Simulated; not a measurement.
# Ru6Ag2, r2SCAN: a self-consistent calculation at fixed positions

Program: an electronic-structure code (development build), plane waves with its own PAW datasets. The cell is a known structure type with other elements put in, at an estimated volume. It was generated, and needn't be a real material.

## Input

Lengths are in Å, energies in eV and positions fractional. Keys for the starting density, mixing and convergence are left out.

```yaml
crystal:
  lattice:
    - [6.13030198, 0.0, 0.0]
    - [-3.06515099, 5.30899687, 0.0]
    - [0.0, 0.0, 3.49947051]
  atoms:
    - { symbol: Ru, position: [0.3877, 0.3019, 0.25] }
    - { symbol: Ru, position: [0.0858, 0.3877, 0.75] }
    - { symbol: Ru, position: [0.6981, 0.0858, 0.25] }
    - { symbol: Ru, position: [0.6123, 0.6981, 0.75] }
    - { symbol: Ru, position: [0.9142, 0.6123, 0.25] }
    - { symbol: Ru, position: [0.3019, 0.9142, 0.75] }
    - { symbol: Ag, position: [0.3333, 0.6667, 0.25] }
    - { symbol: Ag, position: [0.6666, 0.3333, 0.75] }
kpoints:
  mp_grid: { grid: [4, 4, 5], shift: [0.0, 0.0, 0.5] }
magnetization:
  spin_polarized: false
scf:
  occupations: { method: fermi_dirac }
  lower_state_search: "off"
hamiltonian:
  pseudopotentials: { kind: paw }
  xc: r2scan
basis:
  ecutwfc: 500
```

## Result

- Free energy: -50537.3560 eV per cell, -6317.1695 eV per atom (its zero depends on the PAW datasets)
- Energy extrapolated to zero smearing: -50537.1804 eV per cell
- Valence electrons: 134
- k-points at the start of the run: 30
- Spin: not polarised

Electrons near each atom are the smooth valence density's integral over a sphere (radii in Å: Ru 1.40, Ag 1.40). The spheres may overlap, only waves up to 11 Å⁻¹ are summed, and the values aren't ionic charges.

| Atom | Electrons |
|---|---|
| Ru 1 | 15.47 |
| Ru 2 | 15.47 |
| Ru 3 | 15.47 |
| Ru 4 | 15.47 |
| Ru 5 | 15.47 |
| Ru 6 | 15.47 |
| Ag 7 | 19.55 |
| Ag 8 | 19.55 |

Long-wave Fourier components of the smooth valence density, as its integral over the cell times exp(-iG·r), in electrons:

| h k l | d, Å | Re | Im |
|---|---|---|---|
| 1 0 0 | 5.309 | -22.4 | 0.00 |
| 1 -1 0 | 5.309 | -22.4 | 0.00 |
| 0 1 0 | 5.309 | -22.4 | 0.00 |
| 2 -1 0 | 3.065 | 3.04 | 0.02 |
| 1 1 0 | 3.065 | 3.04 | 0.01 |
| 1 -2 0 | 3.065 | 3.04 | 0.01 |
| 1 0 1 | 2.922 | -5.97 | -0.01 |
| 1 0 -1 | 2.922 | 5.97 | 0.01 |
| 1 -1 1 | 2.922 | 5.97 | 0.01 |
| 1 -1 -1 | 2.922 | -5.97 | -0.01 |
| 0 1 1 | 2.922 | 5.98 | 0.00 |
| 0 1 -1 | 2.922 | -5.98 | 0.00 |
| 2 0 0 | 2.655 | -14.0 | -0.01 |
| 2 -2 0 | 2.655 | -14.0 | -0.01 |

This state isn't known to be the ground state.
